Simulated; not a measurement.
# Ga2Na2P4K4, PBEsol: a self-consistent calculation at fixed positions

Program: an electronic-structure code (development build), plane waves with its own PAW datasets. The cell is a known structure type with other elements put in, at an estimated volume. It was generated, and needn't be a real material.

## Input

Lengths are in Å, energies in eV and positions fractional. Keys for the starting density, mixing and convergence are left out.

```yaml
crystal:
  lattice:
    - [0.0, 0.0, 6.468456]
    - [6.625405, 0.0, 0.0]
    - [3.312702, 7.286017, -3.234228]
  atoms:
    - { symbol: Ga, position: [0.75, 0.5, 0.0] }
    - { symbol: Ga, position: [0.25, 0.5, 0.0] }
    - { symbol: Na, position: [0.25, 0.0, 0.0] }
    - { symbol: Na, position: [0.75, 0.0, 0.0] }
    - { symbol: P, position: [0.59463, 0.60684, 0.18926] }
    - { symbol: P, position: [0.40537, 0.39316, 0.81074] }
    - { symbol: P, position: [0.90537, 0.7961, 0.81074] }
    - { symbol: P, position: [0.09463, 0.2039, 0.18926] }
    - { symbol: K, position: [0.82584, 0.41583, 0.65168] }
    - { symbol: K, position: [0.17416, 0.58417, 0.34832] }
    - { symbol: K, position: [0.67416, 0.06751, 0.34832] }
    - { symbol: K, position: [0.32584, 0.93249, 0.65168] }
kpoints:
  mp_grid: { grid: [3, 3, 3], shift: [0.0, 0.0, 0.0] }
magnetization:
  spin_polarized: false
scf:
  occupations: { method: fermi_dirac }
  lower_state_search: "off"
hamiltonian:
  pseudopotentials: { kind: paw }
  xc: pbesol
basis:
  ecutwfc: 420
```

## Result

- Free energy: -19467.9199 eV per cell, -1622.3267 eV per atom (its zero depends on the PAW datasets)
- Energy extrapolated to zero smearing: -19467.9193 eV per cell
- Valence electrons: 100
- k-points at the start of the run: 8
- Spin: not polarised

Electrons near each atom are the smooth valence density's integral over a sphere (radii in Å: Ga 1.40, Na 1.40, P 1.39, K 1.40). The spheres may overlap, only waves up to 11 Å⁻¹ are summed, and the values aren't ionic charges.

| Atom | Electrons |
|---|---|
| Ga 1 | 12.03 |
| Ga 2 | 12.03 |
| Na 3 | 8.36 |
| Na 4 | 8.36 |
| P 5 | 4.41 |
| P 6 | 4.41 |
| P 7 | 4.41 |
| P 8 | 4.41 |
| K 9 | 7.83 |
| K 10 | 7.83 |
| K 11 | 7.83 |
| K 12 | 7.83 |

Long-wave Fourier components of the smooth valence density, as its integral over the cell times exp(-iG·r), in electrons:

| h k l | d, Å | Re | Im |
|---|---|---|---|
| 0 0 1 | 7.286 | 29.1 | 0.00 |
| 0 1 0 | 6.031 | -10.4 | 0.00 |
| 0 1 1 | 6.031 | -10.4 | 0.00 |
| 0 1 -1 | 3.917 | -6.07 | 0.00 |
| 0 1 2 | 3.917 | -6.07 | 0.00 |
| 1 1 1 | 3.907 | 9.67 | 0.00 |
| 1 1 -1 | 3.907 | -9.67 | 0.00 |
| 1 -1 0 | 3.907 | -9.67 | 0.00 |
| 1 -1 -2 | 3.907 | 9.67 | 0.00 |
| 0 0 2 | 3.643 | 18.8 | 0.00 |
| 0 2 1 | 3.313 | 3.81 | 0.00 |
| 2 0 -1 | 3.234 | -2.23 | 0.00 |
| 0 2 0 | 3.016 | 40.9 | 0.00 |
| 0 2 2 | 3.016 | 40.9 | 0.00 |

This state isn't known to be the ground state.
